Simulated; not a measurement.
# Cd2Se4O10, PBE: a self-consistent calculation at fixed positions

Program: an electronic-structure code (development build), plane waves with its own PAW datasets. The cell matches entry 2010004 of the Crystallography Open Database, at 0.973 times its volume per atom.

## Input

Lengths are in Å, energies in eV and positions fractional. Keys for the starting density, mixing and convergence are left out.

```yaml
crystal:
  lattice:
    - [3.975001, 5.607307, 0.0]
    - [3.975001, -5.607307, 0.0]
    - [2.926173, 0.0, -5.197363]
  atoms:
    - { symbol: Cd, position: [0.58867, 0.41133, 0.75] }
    - { symbol: Cd, position: [0.41133, 0.58867, 0.25] }
    - { symbol: Se, position: [0.28494, 0.00388, 0.38141] }
    - { symbol: Se, position: [0.99612, 0.71506, 0.11859] }
    - { symbol: Se, position: [0.71506, 0.99612, 0.61859] }
    - { symbol: Se, position: [0.00388, 0.28494, 0.88141] }
    - { symbol: O, position: [0.4752, 0.9204, 0.2771] }
    - { symbol: O, position: [0.0796, 0.5248, 0.2229] }
    - { symbol: O, position: [0.5248, 0.0796, 0.7229] }
    - { symbol: O, position: [0.9204, 0.4752, 0.7771] }
    - { symbol: O, position: [0.4043, 0.2749, 0.1825] }
    - { symbol: O, position: [0.7251, 0.5957, 0.3175] }
    - { symbol: O, position: [0.5957, 0.7251, 0.8175] }
    - { symbol: O, position: [0.2749, 0.4043, 0.6825] }
    - { symbol: O, position: [0.0865, 0.9135, 0.25] }
    - { symbol: O, position: [0.9135, 0.0865, 0.75] }
kpoints:
  mp_grid: { grid: [3, 3, 4], shift: [0.5, 0.5, 0.5] }
magnetization:
  spin_polarized: false
scf:
  occupations: { method: cold, width: 0.0954 }
  lower_state_search: "off"
hamiltonian:
  pseudopotentials: { kind: paw }
  xc: pbe
basis:
  ecutwfc: 420
```

## Result

- Free energy: -44048.2044 eV per cell, -2753.0128 eV per atom (its zero depends on the PAW datasets)
- Energy extrapolated to zero smearing: -44048.2044 eV per cell
- Valence electrons: 164
- k-points at the start of the run: 12
- Spin: not polarised

Electrons near each atom are the smooth valence density's integral over a sphere (radii in Å: Cd 1.40, Se 1.40, O 0.95). The spheres may overlap, only waves up to 11 Å⁻¹ are summed, and the values aren't ionic charges.

| Atom | Electrons |
|---|---|
| Cd 1 | 18.70 |
| Cd 2 | 18.70 |
| Se 3 | 16.96 |
| Se 4 | 16.96 |
| Se 5 | 16.96 |
| Se 6 | 16.96 |
| O 7 | 5.81 |
| O 8 | 5.81 |
| O 9 | 5.81 |
| O 10 | 5.81 |
| O 11 | 5.82 |
| O 12 | 5.82 |
| O 13 | 5.82 |
| O 14 | 5.82 |
| O 15 | 5.82 |
| O 16 | 5.82 |

Long-wave Fourier components of the smooth valence density, as the integral over the cell of the density times exp(-iG·r), in electrons:

| h k l | d, Å | Re | Im |
|---|---|---|---|
| 0 1 0 | 5.894 | -10.8 | 0.00 |
| 1 0 0 | 5.894 | -10.8 | 0.00 |
| 1 -1 0 | 5.607 | 4.17 | 0.00 |
| 0 1 1 | 5.093 | 19.0 | 0.00 |
| 1 0 1 | 5.093 | -19.0 | 0.00 |
| 1 -1 1 | 3.812 | -19.8 | 0.00 |
| 1 -1 -1 | 3.812 | 19.8 | 0.00 |
| 1 1 0 | 3.464 | 4.24 | 0.00 |
| 1 -2 0 | 3.290 | -22.4 | 0.00 |
| 2 -1 0 | 3.290 | -22.4 | 0.00 |
| 0 1 -1 | 3.278 | -56.7 | 0.00 |
| 1 0 -1 | 3.278 | 56.7 | 0.00 |
| 0 2 1 | 3.200 | -59.8 | 0.00 |
| 2 0 1 | 3.200 | 59.8 | 0.00 |

This state isn't known to be the ground state.
